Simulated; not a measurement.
# Ca3Al6Ge6, PBE: a self-consistent calculation at fixed positions

Program: an electronic-structure code (development build), plane waves with its own PAW datasets. The cell is a slab in vacuum. It was generated, and needn't be a real material.

## Input

Lengths are in Å, energies in eV and positions fractional. Keys for the starting density, mixing and convergence are left out.

```yaml
crystal:
  lattice:
    - [4.218799, 0.0, 0.0]
    - [-2.262944, 3.614884, 0.0]
    - [0.0, 0.0, 32.192703]
  atoms:
    - { symbol: Ca, position: [0.947067, 0.952623, 0.150363] }
    - { symbol: Ca, position: [0.872266, 0.916032, 0.368549] }
    - { symbol: Ca, position: [0.877284, 0.896101, 0.591209] }
    - { symbol: Al, position: [0.347842, 0.693464, 0.066732] }
    - { symbol: Al, position: [0.247064, 0.598373, 0.288167] }
    - { symbol: Al, position: [0.197337, 0.589334, 0.508946] }
    - { symbol: Al, position: [0.641177, 0.339159, 0.01307] }
    - { symbol: Al, position: [0.616539, 0.281099, 0.233135] }
    - { symbol: Al, position: [0.571708, 0.247619, 0.455034] }
    - { symbol: Ge, position: [0.296437, 0.642809, 0.20452] }
    - { symbol: Ge, position: [0.24423, 0.602235, 0.430895] }
    - { symbol: Ge, position: [0.173882, 0.547675, 0.64686] }
    - { symbol: Ge, position: [0.637358, 0.32644, 0.092521] }
    - { symbol: Ge, position: [0.616201, 0.304588, 0.311024] }
    - { symbol: Ge, position: [0.530914, 0.196697, 0.534558] }
kpoints:
  mp_grid: { grid: [5, 5, 1], shift: [0.5, 0.0, 0.0] }
magnetization:
  spin_polarized: false
scf:
  occupations: { method: fermi_dirac }
  lower_state_search: "off"
hamiltonian:
  pseudopotentials: { kind: paw }
  xc: pbe
basis:
  ecutwfc: 420
```

## Result

- Free energy: -34446.5877 eV per cell, -2296.4392 eV per atom (its zero depends on the PAW datasets)
- Energy extrapolated to zero smearing: -34446.4795 eV per cell
- Valence electrons: 132
- k-points at the start of the run: 13
- Spin: not polarised

Electrons near each atom are the smooth valence density's integral over a sphere (radii in Å: Ca 1.40, Al 1.40, Ge 1.40). The spheres may overlap, only waves up to 11 Å⁻¹ are summed, and the values aren't ionic charges.

| Atom | Electrons |
|---|---|
| Ca 1 | 8.47 |
| Ca 2 | 8.44 |
| Ca 3 | 8.49 |
| Al 4 | 2.05 |
| Al 5 | 2.12 |
| Al 6 | 2.19 |
| Al 7 | 1.77 |
| Al 8 | 2.14 |
| Al 9 | 2.17 |
| Ge 10 | 13.15 |
| Ge 11 | 13.19 |
| Ge 12 | 12.52 |
| Ge 13 | 13.17 |
| Ge 14 | 13.25 |
| Ge 15 | 13.22 |

Long-wave Fourier components of the smooth valence density, as its integral over the cell times exp(-iG·r), in electrons:

| h k l | d, Å | Re | Im |
|---|---|---|---|
| 0 0 1 | 32.193 | -34.1 | -43.6 |
| 0 0 2 | 16.096 | 6.39 | -28.1 |
| 0 0 3 | 10.731 | -2.25 | 1.61 |
| 0 0 4 | 8.048 | -21.0 | -6.24 |
| 0 0 5 | 6.439 | 1.28 | -1.07 |
| 0 0 6 | 5.365 | 0.73 | 3.07 |
| 0 0 7 | 4.599 | -8.10 | 1.06 |
| 0 0 8 | 4.024 | -18.6 | -3.59 |
| 1 -1 0 | 3.711 | -18.1 | -2.18 |
| 1 -1 1 | 3.686 | 1.25 | -4.40 |
| 1 -1 -1 | 3.686 | 12.8 | -9.86 |
| 1 -1 2 | 3.616 | -2.43 | -6.59 |
| 1 -1 -2 | 3.616 | -0.49 | -12.2 |
| 0 1 0 | 3.615 | -16.1 | -3.48 |

This state isn't known to be the ground state.
